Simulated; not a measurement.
# Cu4Sc4O8, PBE +U: a self-consistent calculation at fixed positions

Program: an electronic-structure code (development build), plane waves with its own PAW datasets. The cell matches entry 4000157 of the Crystallography Open Database, at 1.039 times its volume per atom.

## Input

Lengths are in Å, energies in eV and positions fractional. Keys for the starting density, mixing and convergence are left out.

```yaml
crystal:
  lattice:
    - [6.51490836, 0.0, 0.0]
    - [-1.62872709, 2.8210406, 0.0]
    - [0.0, 0.0, 11.55498391]
  atoms:
    - { symbol: Cu, position: [0.16665, 0.6667, 0.25] }
    - { symbol: Cu, position: [0.66665, 0.6667, 0.25] }
    - { symbol: Cu, position: [0.3333, 0.3333, 0.75] }
    - { symbol: Cu, position: [0.8333, 0.3333, 0.75] }
    - { symbol: Sc, position: [0.0, 0.0, 0.0] }
    - { symbol: Sc, position: [0.5, 0.0, 0.0] }
    - { symbol: Sc, position: [0.0, 0.0, 0.5] }
    - { symbol: Sc, position: [0.5, 0.0, 0.5] }
    - { symbol: O, position: [0.16665, 0.6667, 0.08941] }
    - { symbol: O, position: [0.66665, 0.6667, 0.08941] }
    - { symbol: O, position: [0.3333, 0.3333, 0.58941] }
    - { symbol: O, position: [0.8333, 0.3333, 0.58941] }
    - { symbol: O, position: [0.16665, 0.6667, 0.41059] }
    - { symbol: O, position: [0.66665, 0.6667, 0.41059] }
    - { symbol: O, position: [0.33335, 0.3334, 0.91059] }
    - { symbol: O, position: [0.83335, 0.3334, 0.91059] }
kpoints:
  mp_grid: { grid: [3, 6, 2], shift: [0.5, 0.0, 0.5] }
magnetization:
  spin_polarized: false
scf:
  occupations: { method: fermi_dirac }
hamiltonian:
  pseudopotentials: { kind: paw }
  xc: pbe
  hubbard:
    projectors: all-electron-ortho-atomic
    sites: [{ species: Cu, l: d, u_eff: 5.12 }]
basis:
  ecutwfc: 420
```

## Result

- Free energy: -39598.8606 eV per cell, -2474.9288 eV per atom (its zero depends on the PAW datasets)
- Energy extrapolated to zero smearing: -39598.8606 eV per cell
- Valence electrons: 168
- k-points at the start of the run: 18
- Spin: not polarised

Electrons near each atom are the smooth valence density's integral over a sphere (radii in Å: Cu 1.40, Sc 1.40, O 0.95). The spheres may overlap, only waves up to 11 Å⁻¹ are summed, and the values aren't ionic charges.

| Atom | Electrons |
|---|---|
| Cu 1 | 18.92 |
| Cu 2 | 18.92 |
| Cu 3 | 18.92 |
| Cu 4 | 18.92 |
| Sc 5 | 9.86 |
| Sc 6 | 9.86 |
| Sc 7 | 9.86 |
| Sc 8 | 9.86 |
| O 9 | 5.74 |
| O 10 | 5.74 |
| O 11 | 5.74 |
| O 12 | 5.74 |
| O 13 | 5.74 |
| O 14 | 5.74 |
| O 15 | 5.74 |
| O 16 | 5.74 |

Eigenvalues of the Hubbard occupation matrices (for one spin):

- Cu 1 3d: 0.89 1.00 1.00 1.00 1.00
- Cu 2 3d: 0.89 1.00 1.00 1.00 1.00
- Cu 3 3d: 0.89 1.00 1.00 1.00 1.00
- Cu 4 3d: 0.89 1.00 1.00 1.00 1.00

Long-wave Fourier components of the smooth valence density, as its integral over the cell times exp(-iG·r), in electrons:

| h k l | d, Å | Re | Im |
|---|---|---|---|
| 0 0 2 | 5.777 | -14.2 | 0.00 |
| 0 0 4 | 2.889 | 60.0 | 0.00 |
| 0 1 0 | 2.821 | -21.9 | 0.00 |
| 2 0 0 | 2.821 | -21.9 | -0.01 |
| 2 -1 0 | 2.821 | -21.9 | -0.01 |
| 0 1 1 | 2.740 | 63.9 | 0.00 |
| 0 1 -1 | 2.740 | -63.9 | 0.00 |
| 2 0 1 | 2.740 | -63.9 | -0.02 |
| 2 0 -1 | 2.740 | 63.9 | 0.02 |
| 2 -1 1 | 2.740 | 63.9 | 0.02 |
| 2 -1 -1 | 2.740 | -63.9 | -0.02 |
| 0 1 2 | 2.535 | 41.4 | 0.00 |
| 0 1 -2 | 2.535 | 41.4 | 0.01 |
| 2 0 2 | 2.535 | 41.4 | 0.01 |

This state isn't known to be the ground state.
